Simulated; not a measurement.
# Yb2Li2Cl8, PBE: a self-consistent calculation at fixed positions

Program: an electronic-structure code (development build), plane waves with its own PAW datasets. The cell is a known structure type with other elements put in, at an estimated volume. It was generated, and needn't be a real material.

## Input

Lengths are in Å, energies in eV and positions fractional. Keys for the starting density, mixing and convergence are left out.

```yaml
crystal:
  lattice:
    - [2.4182599, 4.18854311, 0.0]
    - [-2.4182599, 4.18854311, 0.0]
    - [0.0, -5.58472348, 14.401107]
  atoms:
    - { symbol: Yb, position: [0.0, 0.0, 0.0], spin: 1.0 }
    - { symbol: Yb, position: [0.0, 0.0, 0.5], spin: 1.0 }
    - { symbol: Li, position: [0.5, 0.5, 0.25] }
    - { symbol: Li, position: [0.5, 0.5, 0.75] }
    - { symbol: Cl, position: [0.1069, 0.1069, 0.16035] }
    - { symbol: Cl, position: [0.1069, 0.1069, 0.66035] }
    - { symbol: Cl, position: [0.8931, 0.8931, 0.33965] }
    - { symbol: Cl, position: [0.8931, 0.8931, 0.83965] }
    - { symbol: Cl, position: [0.3488, 0.3488, 0.0232] }
    - { symbol: Cl, position: [0.3488, 0.3488, 0.5232] }
    - { symbol: Cl, position: [0.6512, 0.6512, 0.4768] }
    - { symbol: Cl, position: [0.6512, 0.6512, 0.9768] }
kpoints:
  mp_grid: { grid: [5, 5, 2], shift: [0.0, 0.0, 0.0] }
magnetization:
  spin_polarized: true
scf:
  occupations: { method: fermi_dirac, width: 0.1167 }
hamiltonian:
  pseudopotentials: { kind: paw }
  xc: pbe
basis:
  ecutwfc: 420
```

## Result

- Free energy: -36654.3244 eV per cell, -3054.5270 eV per atom (its zero depends on the PAW datasets)
- Energy extrapolated to zero smearing: -36654.1080 eV per cell
- Valence electrons: 110
- k-points at the start of the run: 18
- Spin: collinear
- Total spin moment of the cell: about 1.7 μB

Electrons near each atom are the smooth valence density's integral over a sphere (radii in Å: Yb 1.40, Li 1.40, Cl 1.28). The spheres may overlap, only waves up to 11 Å⁻¹ are summed, and the values aren't ionic charges. The spin moments are the program's own, from other spheres that don't overlap.

| Atom | Electrons | Spin moment, μB |
|---|---|---|
| Yb 1 | 22.19 | 0.65 |
| Yb 2 | 22.19 | 0.65 |
| Li 3 | 2.14 | 0.00 |
| Li 4 | 2.14 | 0.00 |
| Cl 5 | 6.33 | 0.03 |
| Cl 6 | 6.33 | 0.03 |
| Cl 7 | 6.33 | 0.03 |
| Cl 8 | 6.33 | 0.03 |
| Cl 9 | 6.27 | 0.05 |
| Cl 10 | 6.27 | 0.05 |
| Cl 11 | 6.27 | 0.05 |
| Cl 12 | 6.27 | 0.05 |

Long-wave Fourier components of the smooth valence density, as its integral over the cell times exp(-iG·r), in electrons:

| h k l | d, Å | Re | Im |
|---|---|---|---|
| 0 0 2 | 7.201 | 52.1 | 0.00 |
| 0 1 0 | 4.112 | 38.0 | 0.00 |
| 1 1 -2 | 4.112 | 38.0 | 0.00 |
| 1 0 0 | 4.112 | 38.0 | 0.00 |
| 0 1 -2 | 3.905 | 39.2 | 0.00 |
| 1 1 0 | 3.905 | 39.2 | 0.00 |
| 1 0 -2 | 3.905 | 39.2 | 0.00 |
| 0 0 4 | 3.600 | 42.8 | 0.00 |
| 0 1 2 | 3.310 | 11.0 | 0.00 |
| 1 1 -4 | 3.310 | 11.0 | 0.00 |
| 1 0 2 | 3.310 | 11.0 | 0.00 |
| 0 1 -4 | 3.007 | 14.8 | 0.00 |
| 1 0 -4 | 3.007 | 14.8 | 0.00 |
| 1 1 2 | 3.007 | 14.8 | 0.00 |

This state isn't known to be the ground state.
